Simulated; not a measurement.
# Sn3Yb, PBE: a self-consistent calculation at fixed positions

Program: an electronic-structure code (development build), plane waves with its own PAW datasets. The cell is a known structure type with other elements put in, then strained and with its atoms displaced. It was generated, and needn't be a real material.

## Input

Lengths are in Å, energies in eV and positions fractional. Keys for the starting density, mixing and convergence are left out.

```yaml
crystal:
  lattice:
    - [4.523824, 0.009886, -0.023883]
    - [0.009886, 4.547738, 0.009099]
    - [-0.023883, 0.009099, 4.566109]
  atoms:
    - { symbol: Sn, position: [0.045662, 0.569181, 0.481646] }
    - { symbol: Sn, position: [0.448046, 0.961628, 0.445589] }
    - { symbol: Sn, position: [0.490072, 0.534449, 0.005947] }
    - { symbol: Yb, position: [0.015048, 0.994392, 0.036849] }
kpoints:
  mp_grid: { grid: [4, 4, 4], shift: [0.5, 0.5, 0.0] }
magnetization:
  spin_polarized: false
scf:
  occupations: { method: fermi_dirac }
  lower_state_search: "off"
hamiltonian:
  pseudopotentials: { kind: paw }
  xc: pbe
basis:
  ecutwfc: 420
```

## Result

- Free energy: -31867.1631 eV per cell, -7966.7908 eV per atom (its zero depends on the PAW datasets)
- Energy extrapolated to zero smearing: -31867.1248 eV per cell
- Valence electrons: 66
- k-points at the start of the run: 32
- Spin: not polarised

Electrons near each atom are the smooth valence density's integral over a sphere (radii in Å: Sn 1.40, Yb 1.40). The spheres may overlap, only waves up to 11 Å⁻¹ are summed, and the values aren't ionic charges.

| Atom | Electrons |
|---|---|
| Sn 1 | 12.47 |
| Sn 2 | 12.52 |
| Sn 3 | 12.37 |
| Yb 4 | 22.26 |

Long-wave Fourier components of the smooth valence density, as its integral over the cell times exp(-iG·r), in electrons:

| h k l | d, Å | Re | Im |
|---|---|---|---|
| 0 0 1 | 4.566 | 9.28 | -9.86 |
| 0 1 0 | 4.548 | 10.1 | 10.1 |
| 1 0 0 | 4.524 | 9.19 | -9.00 |
| 1 0 -1 | 3.231 | 9.02 | 4.75 |
| 0 1 1 | 3.229 | 9.37 | -8.67 |
| 0 1 -1 | 3.216 | 6.67 | 2.50 |
| 1 1 0 | 3.214 | 11.8 | -1.26 |
| 1 -1 0 | 3.200 | 8.01 | -1.93 |
| 1 0 1 | 3.197 | 5.72 | 1.04 |
| 1 1 -1 | 2.634 | 33.9 | -1.96 |
| 1 -1 -1 | 2.633 | 36.1 | 2.16 |
| 1 1 1 | 2.623 | 31.7 | -4.13 |
| 1 -1 1 | 2.608 | 34.3 | 1.17 |
| 0 0 2 | 2.283 | 28.9 | -1.23 |

This state isn't known to be the ground state.
